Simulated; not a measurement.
# Eu2As2Mn2F2, a composed functional: a self-consistent calculation at fixed positions

Program: an electronic-structure code (development build), plane waves with its own PAW datasets. The cell matches entry 1548553 of the Crystallography Open Database, at 0.997 times its volume per atom.

## Input

Lengths are in Å, energies in eV and positions fractional. Keys for the starting density, mixing and convergence are left out.

```yaml
crystal:
  lattice:
    - [4.11904046, 0.0, 0.0]
    - [0.0, 4.11904046, 0.0]
    - [0.0, 0.0, 9.07666606]
  atoms:
    - { symbol: Eu, position: [0.5, 0.0, 0.34531] }
    - { symbol: Eu, position: [0.0, 0.5, 0.65469] }
    - { symbol: As, position: [0.0, 0.5, 0.1684] }
    - { symbol: As, position: [0.5, 0.0, 0.8316] }
    - { symbol: Mn, position: [0.0, 0.0, 0.0] }
    - { symbol: Mn, position: [0.5, 0.5, 0.0] }
    - { symbol: F, position: [0.5, 0.5, 0.5] }
    - { symbol: F, position: [0.0, 0.0, 0.5] }
kpoints:
  mp_grid: { grid: [5, 5, 2], shift: [0.5, 0.5, 0.0] }
magnetization:
  spin_polarized: false
scf:
  occupations: { method: methfessel_paxton, width: 0.0497 }
  lower_state_search: "off"
hamiltonian:
  pseudopotentials: { kind: paw }
  xc:
    exchange: { pbe: { weight: 1.0, kappa: 1.202, mu: 0.1064 } }
    correlation: pbesol
basis:
  ecutwfc: 420
```

## Result

- Free energy: -36216.3351 eV per cell, -4527.0419 eV per atom (its zero depends on the PAW datasets)
- Energy extrapolated to zero smearing: -36216.3331 eV per cell
- Valence electrons: 108
- k-points at the start of the run: 12
- Spin: not polarised

Electrons near each atom are the smooth valence density's integral over a sphere (radii in Å: Eu 1.40, As 1.40, Mn 1.40, F 0.96). The spheres may overlap, only waves up to 11 Å⁻¹ are summed, and the values aren't ionic charges.

| Atom | Electrons |
|---|---|
| Eu 1 | 14.67 |
| Eu 2 | 14.67 |
| As 3 | 14.13 |
| As 4 | 14.13 |
| Mn 5 | 14.34 |
| Mn 6 | 14.34 |
| F 7 | 6.69 |
| F 8 | 6.69 |

Long-wave Fourier components of the smooth valence density, as its integral over the cell times exp(-iG·r), in electrons:

| h k l | d, Å | Re | Im |
|---|---|---|---|
| 0 0 1 | 9.077 | 11.5 | 0.00 |
| 0 0 2 | 4.538 | 15.5 | 0.00 |
| 0 1 1 | 3.751 | 0.00 | 1.04 |
| 0 1 -1 | 3.751 | 0.00 | -1.04 |
| 1 0 1 | 3.751 | 0.00 | -1.04 |
| 1 0 -1 | 3.751 | 0.00 | 1.04 |
| 0 1 2 | 3.050 | 0.00 | 35.5 |
| 0 1 -2 | 3.050 | 0.00 | -35.5 |
| 1 0 2 | 3.050 | 0.00 | -35.5 |
| 1 0 -2 | 3.050 | 0.00 | 35.5 |
| 0 0 3 | 3.026 | 8.63 | 0.00 |
| 1 1 0 | 2.913 | -7.45 | 0.00 |
| 1 -1 0 | 2.913 | -7.45 | 0.00 |
| 1 1 1 | 2.773 | 10.1 | 0.00 |

This state isn't known to be the ground state.
